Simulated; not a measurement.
# Pa4, r2SCAN +U with spin-orbit coupling: a self-consistent calculation at fixed positions

Program: an electronic-structure code (development build), plane waves with its own PAW datasets. The cell is a known structure type with other elements put in, at an estimated volume. It was generated, and needn't be a real material.

## Input

Lengths are in Å, energies in eV and positions fractional. Keys for the starting density, mixing and convergence are left out.

```yaml
crystal:
  lattice:
    - [1.675321, 2.901739, 0.0]
    - [-1.675321, 2.901739, 0.0]
    - [0.0, 0.0, 10.850525]
  atoms:
    - { symbol: Pa, position: [0.0, 0.0, 0.0] }
    - { symbol: Pa, position: [0.0, 0.0, 0.5] }
    - { symbol: Pa, position: [0.33333, 0.33334, 0.75] }
    - { symbol: Pa, position: [0.66666, 0.66667, 0.25] }
kpoints:
  mp_grid: { grid: [6, 6, 2], shift: [0.0, 0.0, 0.0] }
magnetization:
  noncollinear: true
  spin_orbit: true
scf:
  occupations: { method: fermi_dirac }
hamiltonian:
  pseudopotentials: { kind: paw_fr }
  xc: r2scan
  hubbard:
    projectors: all-electron-ortho-atomic
    sites: [{ species: Pa, l: f, u: 6.26, j: 0.53 }]
basis:
  ecutwfc: 500
```

## Result

- Free energy: -54496.3822 eV per cell, -13624.0955 eV per atom (its zero depends on the PAW datasets)
- Energy extrapolated to zero smearing: -54496.2906 eV per cell
- Valence electrons: 52
- k-points at the start of the run: 14
- Spin: spinor wavefunctions, with every site's spin moment under 0.01 μB

Electrons near each atom are the smooth valence density's integral over a sphere (radii in Å: Pa 1.40). The spheres may overlap, only waves up to 11 Å⁻¹ are summed, and the values aren't ionic charges.

| Atom | Electrons |
|---|---|
| Pa 1 | 9.72 |
| Pa 2 | 9.72 |
| Pa 3 | 9.73 |
| Pa 4 | 9.73 |

Eigenvalues of the Hubbard occupation matrices (spin and orbital together):

- Pa 1 5f: 0.02 0.02 0.02 0.02 0.02 0.02 0.05 0.05 0.07 0.07 0.08 0.08 0.13 0.13
- Pa 2 5f: 0.02 0.02 0.02 0.02 0.02 0.02 0.05 0.05 0.07 0.07 0.08 0.08 0.13 0.13
- Pa 3 5f: 0.02 0.02 0.03 0.03 0.03 0.03 0.06 0.06 0.08 0.08 0.09 0.09 0.09 0.09
- Pa 4 5f: 0.02 0.02 0.03 0.03 0.03 0.03 0.06 0.06 0.08 0.08 0.09 0.09 0.09 0.09

Long-wave Fourier components of the smooth valence density, as its integral over the cell times exp(-iG·r), in electrons:

| h k l | d, Å | Re | Im |
|---|---|---|---|
| 0 1 0 | 2.902 | 4.20 | 0.00 |
| 1 0 0 | 2.902 | 4.20 | 0.00 |
| 1 1 0 | 2.902 | 4.20 | 0.00 |
| 0 1 1 | 2.803 | 6.71 | 0.00 |
| 0 1 -1 | 2.803 | -6.71 | 0.00 |
| 1 0 1 | 2.803 | 6.71 | 0.00 |
| 1 0 -1 | 2.803 | -6.71 | 0.00 |
| 1 1 1 | 2.803 | -6.71 | 0.00 |
| 1 1 -1 | 2.803 | 6.71 | 0.00 |
| 0 0 4 | 2.713 | 14.3 | 0.00 |
| 0 1 2 | 2.559 | 9.29 | 0.00 |
| 0 1 -2 | 2.559 | 9.29 | 0.00 |
| 1 0 2 | 2.559 | 9.29 | 0.00 |
| 1 0 -2 | 2.559 | 9.29 | 0.00 |

This state isn't known to be the ground state.
